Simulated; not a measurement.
# InSe, LDA: a self-consistent calculation at fixed positions

Program: an electronic-structure code (development build), plane waves with its own PAW datasets. The cell is a known structure type with other elements put in, then strained and with its atoms displaced. It was generated, and needn't be a real material.

## Input

Lengths are in Å, energies in eV and positions fractional. Keys for the starting density, mixing and convergence are left out.

```yaml
crystal:
  lattice:
    - [0.001646, 3.002569, 2.956911]
    - [2.941894, -0.000555, 2.959111]
    - [2.934064, 2.996938, 0.007276]
  atoms:
    - { symbol: In, position: [0.051783, 0.041004, 0.928695] }
    - { symbol: Se, position: [0.47626, 0.507, 0.445259] }
kpoints:
  mp_grid: { grid: [5, 5, 5], shift: [0.0, 0.0, 0.5] }
magnetization:
  spin_polarized: false
scf:
  occupations: { method: fermi_dirac, width: 0.0452 }
  lower_state_search: "off"
hamiltonian:
  pseudopotentials: { kind: paw }
  xc: lda
basis:
  ecutwfc: 420
```

## Result

- Free energy: -10841.1748 eV per cell, -5420.5874 eV per atom (its zero depends on the PAW datasets)
- Energy extrapolated to zero smearing: -10841.1729 eV per cell
- Valence electrons: 29
- k-points at the start of the run: 63
- Spin: not polarised

Electrons near each atom are the smooth valence density's integral over a sphere (radii in Å: In 1.40, Se 1.40). The spheres may overlap, only waves up to 11 Å⁻¹ are summed, and the values aren't ionic charges.

| Atom | Electrons |
|---|---|
| In 1 | 11.37 |
| Se 2 | 14.97 |

Long-wave Fourier components of the smooth valence density, as its integral over the cell times exp(-iG·r), in electrons:

| h k l | d, Å | Re | Im |
|---|---|---|---|
| 0 1 0 | 3.426 | -3.68 | -1.61 |
| 1 1 1 | 3.425 | -2.31 | -6.22 |
| 1 0 0 | 3.422 | -3.71 | -4.41 |
| 0 0 1 | 3.414 | -3.55 | -0.35 |
| 1 0 1 | 3.000 | 17.1 | 6.09 |
| 1 1 0 | 2.954 | 16.9 | -2.92 |
| 0 1 1 | 2.937 | 17.5 | 4.58 |
| 2 1 1 | 2.107 | 11.3 | 2.32 |
| 0 1 -1 | 2.103 | 11.4 | -6.39 |
| 1 -1 0 | 2.101 | 13.1 | 1.22 |
| 1 1 2 | 2.097 | 10.5 | 7.35 |
| 1 2 1 | 2.086 | 12.1 | 1.26 |
| 1 0 -1 | 2.080 | 11.5 | -5.06 |
| 2 0 1 | 1.804 | -1.61 | -5.00 |

This state isn't known to be the ground state.
